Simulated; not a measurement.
# Se8La4Cu4, PBE: a self-consistent calculation at fixed positions

Program: an electronic-structure code (development build), plane waves with its own PAW datasets. The cell is a crystal's, with a point defect. It was generated, and needn't be a real material.

## Input

Lengths are in Å, energies in eV and positions fractional. Keys for the starting density, mixing and convergence are left out.

```yaml
crystal:
  lattice:
    - [6.886608, 0.036533, 0.203054]
    - [0.040648, 7.225284, -0.14533]
    - [-0.746828, -0.141999, 7.119725]
  atoms:
    - { symbol: Se, position: [0.585461, 0.282655, 0.004435] }
    - { symbol: Se, position: [0.41075, 0.770726, 0.505181] }
    - { symbol: Se, position: [0.41669, 0.734551, 0.994691] }
    - { symbol: Se, position: [0.597224, 0.223769, 0.505696] }
    - { symbol: La, position: [0.290865, 0.083446, 0.210444] }
    - { symbol: La, position: [0.699003, 0.563655, 0.299628] }
    - { symbol: La, position: [0.672141, 0.955976, 0.811455] }
    - { symbol: La, position: [0.307604, 0.450762, 0.696378] }
    - { symbol: Se, position: [0.087213, 0.385251, 0.289039] }
    - { symbol: Se, position: [0.927079, 0.889833, 0.233393] }
    - { symbol: Se, position: [0.909216, 0.607814, 0.727183] }
    - { symbol: Cu, position: [0.088054, 0.105464, 0.768089], spin: 1.0 }
    - { symbol: Cu, position: [0.069587, 0.646725, 0.048085], spin: 1.0 }
    - { symbol: Cu, position: [0.927895, 0.157481, 0.452798], spin: 1.0 }
    - { symbol: Cu, position: [0.920145, 0.325803, 0.943055], spin: 1.0 }
    - { symbol: Se, position: [0.064978, 0.829785, 0.541728] }
kpoints:
  mp_grid: { grid: [3, 3, 3], shift: [0.0, 0.5, 0.5] }
magnetization:
  spin_polarized: true
scf:
  occupations: { method: fermi_dirac, width: 0.0622 }
hamiltonian:
  pseudopotentials: { kind: paw }
  xc: pbe
basis:
  ecutwfc: 420
```

## Result

- Free energy: -95267.7498 eV per cell, -5954.2344 eV per atom (its zero depends on the PAW datasets)
- Energy extrapolated to zero smearing: -95267.7161 eV per cell
- Valence electrons: 248
- k-points at the start of the run: 14
- Spin: collinear, with every site's spin moment under 0.01 μB

Electrons near each atom are the smooth valence density's integral over a sphere (radii in Å: Se 1.40, La 1.40, Cu 1.40). The spheres may overlap, only waves up to 11 Å⁻¹ are summed, and the values aren't ionic charges.

| Atom | Electrons |
|---|---|
| Se 1 | 15.22 |
| Se 2 | 15.25 |
| Se 3 | 15.16 |
| Se 4 | 15.20 |
| La 5 | 8.31 |
| La 6 | 8.21 |
| La 7 | 8.28 |
| La 8 | 8.22 |
| Se 9 | 15.28 |
| Se 10 | 15.28 |
| Se 11 | 15.18 |
| Cu 12 | 18.52 |
| Cu 13 | 18.58 |
| Cu 14 | 18.72 |
| Cu 15 | 18.59 |
| Se 16 | 15.27 |

Long-wave Fourier components of the smooth valence density, as the integral over the cell of the density times exp(-iG·r), in electrons:

| h k l | d, Å | Re | Im |
|---|---|---|---|
| 0 1 0 | 7.221 | 0.27 | -6.92 |
| 0 0 1 | 7.134 | 0.39 | 3.64 |
| 1 0 0 | 6.870 | 52.7 | 0.61 |
| 0 1 -1 | 5.179 | -28.0 | -0.59 |
| 1 0 -1 | 5.144 | -0.30 | 0.38 |
| 1 1 0 | 4.995 | 25.3 | -6.30 |
| 0 1 1 | 4.977 | -22.8 | 3.35 |
| 1 -1 0 | 4.959 | -22.8 | 4.51 |
| 1 0 1 | 4.774 | -0.58 | -1.22 |
| 1 1 -1 | 4.259 | -27.1 | -1.54 |
| 1 -1 -1 | 4.124 | -20.6 | -2.78 |
| 1 -1 1 | 4.022 | -18.6 | -4.84 |
| 1 1 1 | 3.943 | -6.30 | 0.85 |
| 0 2 0 | 3.610 | -47.3 | -10.6 |

This state isn't known to be the ground state.
